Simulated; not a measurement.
# KF8B2, PBE: a self-consistent calculation at fixed positions

Program: an electronic-structure code (development build), plane waves with its own PAW datasets. The cell is a known structure type with other elements put in, then strained and with its atoms displaced. It was generated, and needn't be a real material.

## Input

Lengths are in Å, energies in eV and positions fractional. Keys for the starting density, mixing and convergence are left out.

```yaml
crystal:
  lattice:
    - [-0.071361, 5.132189, -0.051187]
    - [6.096672, -2.655149, 0.217036]
    - [1.582254, 0.019897, -4.236264]
  atoms:
    - { symbol: K, position: [0.998371, 0.995708, 0.000114] }
    - { symbol: F, position: [0.61331, 0.206477, 0.07344] }
    - { symbol: F, position: [0.402167, 0.792658, 0.928938] }
    - { symbol: F, position: [0.777056, 0.538984, 0.155447] }
    - { symbol: F, position: [0.247723, 0.462412, 0.865513] }
    - { symbol: F, position: [0.390121, 0.243775, 0.463764] }
    - { symbol: F, position: [0.157425, 0.768694, 0.528444] }
    - { symbol: F, position: [0.624472, 0.776672, 0.531049] }
    - { symbol: F, position: [0.846816, 0.236925, 0.474675] }
    - { symbol: B, position: [0.655607, 0.318866, 0.302928] }
    - { symbol: B, position: [0.354109, 0.704214, 0.699382] }
kpoints:
  mp_grid: { grid: [4, 3, 4], shift: [0.5, 0.0, 0.0] }
magnetization:
  spin_polarized: false
scf:
  occupations: { method: fermi_dirac }
  lower_state_search: "off"
hamiltonian:
  pseudopotentials: { kind: paw }
  xc: pbe
basis:
  ecutwfc: 420
```

## Result

- Free energy: -8322.4984 eV per cell, -756.5908 eV per atom (its zero depends on the PAW datasets)
- Energy extrapolated to zero smearing: -8322.3566 eV per cell
- Valence electrons: 71
- k-points at the start of the run: 24
- Spin: not polarised

Electrons near each atom are the smooth valence density's integral over a sphere (radii in Å: K 1.40, F 0.96, B 1.15). The spheres may overlap, only waves up to 11 Å⁻¹ are summed, and the values aren't ionic charges.

| Atom | Electrons |
|---|---|
| K 1 | 7.83 |
| F 2 | 6.77 |
| F 3 | 6.87 |
| F 4 | 6.89 |
| F 5 | 6.75 |
| F 6 | 6.83 |
| F 7 | 6.79 |
| F 8 | 6.80 |
| F 9 | 6.74 |
| B 10 | 6.72 |
| B 11 | 6.46 |

Long-wave Fourier components of the smooth valence density, as its integral over the cell times exp(-iG·r), in electrons:

| h k l | d, Å | Re | Im |
|---|---|---|---|
| 0 1 0 | 5.742 | -0.78 | 0.27 |
| 1 -1 0 | 4.743 | -5.85 | 0.27 |
| 1 0 0 | 4.627 | -6.49 | 0.87 |
| 0 0 1 | 4.284 | -0.27 | -0.67 |
| 0 1 1 | 4.125 | -10.5 | 1.01 |
| 1 0 1 | 3.401 | 14.6 | -1.21 |
| 1 -1 -1 | 3.377 | 15.5 | 0.30 |
| 1 -2 0 | 3.119 | 8.85 | 0.77 |
| 1 1 0 | 3.020 | 9.30 | 0.63 |
| 1 -1 1 | 3.012 | -13.2 | 1.21 |
| 0 1 -1 | 3.003 | 7.87 | -0.58 |
| 1 0 -1 | 2.936 | -12.8 | 0.08 |
| 1 -2 -1 | 2.887 | 0.85 | -0.95 |
| 0 2 0 | 2.871 | -17.1 | 2.07 |

This state isn't known to be the ground state.
